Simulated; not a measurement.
# F6CaPbCl, r2SCAN: a self-consistent calculation at fixed positions

Program: an electronic-structure code (development build), plane waves with its own PAW datasets. The cell is a crystal's, with a point defect. It was generated, and needn't be a real material.

## Input

Lengths are in Å, energies in eV and positions fractional. Keys for the starting density, mixing and convergence are left out.

```yaml
crystal:
  lattice:
    - [0.01595, 4.463534, 4.458671]
    - [4.496782, 0.014726, 4.459895]
    - [4.59096, 4.558936, -0.079452]
  atoms:
    - { symbol: F, position: [0.750047, 0.260677, 0.229128] }
    - { symbol: F, position: [0.258242, 0.741672, 0.25016] }
    - { symbol: F, position: [0.248169, 0.7535, 0.743784] }
    - { symbol: F, position: [0.743515, 0.277277, 0.744033] }
    - { symbol: F, position: [0.256556, 0.224335, 0.755735] }
    - { symbol: F, position: [0.740609, 0.733288, 0.256967] }
    - { symbol: Ca, position: [0.476032, 0.507729, 0.508344] }
    - { symbol: Pb, position: [0.00536, 0.987146, 0.983905] }
    - { symbol: Cl, position: [0.803357, 0.803868, 0.734476] }
kpoints:
  mp_grid: { grid: [4, 4, 4], shift: [0.5, 0.0, 0.5] }
magnetization:
  spin_polarized: false
scf:
  occupations: { method: gaussian, width: 0.1478 }
  lower_state_search: "off"
hamiltonian:
  pseudopotentials: { kind: paw }
  xc: r2scan
total_charge: -1
basis:
  ecutwfc: 500
```

## Result

- Free energy: -19686.5521 eV per cell, -2187.3947 eV per atom (its zero depends on the PAW datasets)
- Energy extrapolated to zero smearing: -19686.5177 eV per cell
- Valence electrons: 74
- k-points at the start of the run: 32
- Spin: not polarised

Electrons near each atom are the smooth valence density's integral over a sphere (radii in Å: F 0.96, Ca 1.40, Pb 1.40, Cl 1.28). The spheres may overlap, only waves up to 11 Å⁻¹ are summed, and the values aren't ionic charges.

| Atom | Electrons |
|---|---|
| F 1 | 6.66 |
| F 2 | 6.70 |
| F 3 | 6.73 |
| F 4 | 6.70 |
| F 5 | 6.71 |
| F 6 | 6.69 |
| Ca 7 | 8.60 |
| Pb 8 | 11.72 |
| Cl 9 | 6.07 |

Long-wave Fourier components of the smooth valence density, as its integral over the cell times exp(-iG·r), in electrons:

| h k l | d, Å | Re | Im |
|---|---|---|---|
| 0 0 1 | 5.314 | 2.68 | 7.19 |
| 1 1 1 | 5.191 | 0.36 | -3.68 |
| 0 1 0 | 5.169 | 3.36 | 6.72 |
| 1 0 0 | 5.167 | 3.66 | 3.96 |
| 0 1 1 | 4.534 | 24.6 | 2.44 |
| 1 0 1 | 4.502 | 24.7 | 3.21 |
| 1 1 0 | 4.498 | 25.8 | 1.29 |
| 1 1 2 | 3.234 | 5.60 | -0.31 |
| 1 0 -1 | 3.221 | 5.67 | -1.37 |
| 0 1 -1 | 3.211 | 5.91 | -4.30 |
| 1 2 1 | 3.167 | 4.41 | -5.08 |
| 1 -1 0 | 3.157 | 5.81 | -2.27 |
| 2 1 1 | 3.154 | 4.37 | -1.00 |
| 0 1 2 | 2.766 | 0.58 | -0.44 |

This state isn't known to be the ground state.
